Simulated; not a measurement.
# B8Er4, PBE: a self-consistent calculation at fixed positions

Program: an electronic-structure code (development build), plane waves with its own PAW datasets. The cell is a known structure type with other elements put in, at an estimated volume. It was generated, and needn't be a real material.

## Input

Lengths are in Å, energies in eV and positions fractional. Keys for the starting density, mixing and convergence are left out.

```yaml
crystal:
  lattice:
    - [1.61698, 2.800692, 0.0]
    - [-1.61698, 2.800692, 0.0]
    - [0.0, 0.0, 15.046141]
  atoms:
    - { symbol: B, position: [0.3333, 0.3334, 0.9757] }
    - { symbol: B, position: [0.6666, 0.6667, 0.4757] }
    - { symbol: B, position: [0.3333, 0.3334, 0.5243] }
    - { symbol: B, position: [0.6667, 0.6667, 0.0243] }
    - { symbol: B, position: [0.3333, 0.3334, 0.75] }
    - { symbol: B, position: [0.6666, 0.6667, 0.25] }
    - { symbol: B, position: [0.0, 0.0, 0.25] }
    - { symbol: B, position: [0.0, 0.0, 0.75] }
    - { symbol: Er, position: [0.3333, 0.3334, 0.13759] }
    - { symbol: Er, position: [0.6666, 0.6667, 0.63759] }
    - { symbol: Er, position: [0.3333, 0.3334, 0.36241] }
    - { symbol: Er, position: [0.6667, 0.6667, 0.86241] }
kpoints:
  mp_grid: { grid: [6, 6, 2], shift: [0.0, 0.0, 0.5] }
magnetization:
  spin_polarized: false
scf:
  occupations: { method: fermi_dirac }
  lower_state_search: "off"
hamiltonian:
  pseudopotentials: { kind: paw }
  xc: pbe
basis:
  ecutwfc: 420
```

## Result

- Free energy: -49590.3272 eV per cell, -4132.5273 eV per atom (its zero depends on the PAW datasets)
- Energy extrapolated to zero smearing: -49589.4445 eV per cell
- Valence electrons: 112
- k-points at the start of the run: 36
- Spin: not polarised

Electrons near each atom are the smooth valence density's integral over a sphere (radii in Å: B 1.15, Er 1.40). The spheres may overlap, only waves up to 11 Å⁻¹ are summed, and the values aren't ionic charges.

| Atom | Electrons |
|---|---|
| B 1 | 2.81 |
| B 2 | 2.81 |
| B 3 | 2.81 |
| B 4 | 2.81 |
| B 5 | 3.18 |
| B 6 | 3.18 |
| B 7 | 3.18 |
| B 8 | 3.18 |
| Er 9 | 20.48 |
| Er 10 | 20.48 |
| Er 11 | 20.48 |
| Er 12 | 20.48 |

Long-wave Fourier components of the smooth valence density, as its integral over the cell times exp(-iG·r), in electrons:

| h k l | d, Å | Re | Im |
|---|---|---|---|
| 0 0 2 | 7.523 | -13.3 | 0.00 |
| 0 0 4 | 3.761 | -49.3 | 0.00 |
| 1 1 0 | 2.801 | -29.1 | 0.00 |
| 0 1 0 | 2.801 | -29.1 | 0.01 |
| 1 0 0 | 2.801 | -29.1 | -0.01 |
| 1 1 1 | 2.753 | 33.2 | 0.00 |
| 1 1 -1 | 2.753 | -33.2 | 0.01 |
| 0 1 1 | 2.753 | -33.2 | 0.01 |
| 0 1 -1 | 2.753 | 33.2 | -0.01 |
| 1 0 1 | 2.753 | -33.2 | 0.00 |
| 1 0 -1 | 2.753 | 33.2 | 0.01 |
| 1 1 2 | 2.625 | 0.92 | -0.01 |
| 1 1 -2 | 2.625 | 0.92 | 0.01 |
| 0 1 2 | 2.625 | 0.92 | 0.00 |

This state isn't known to be the ground state.
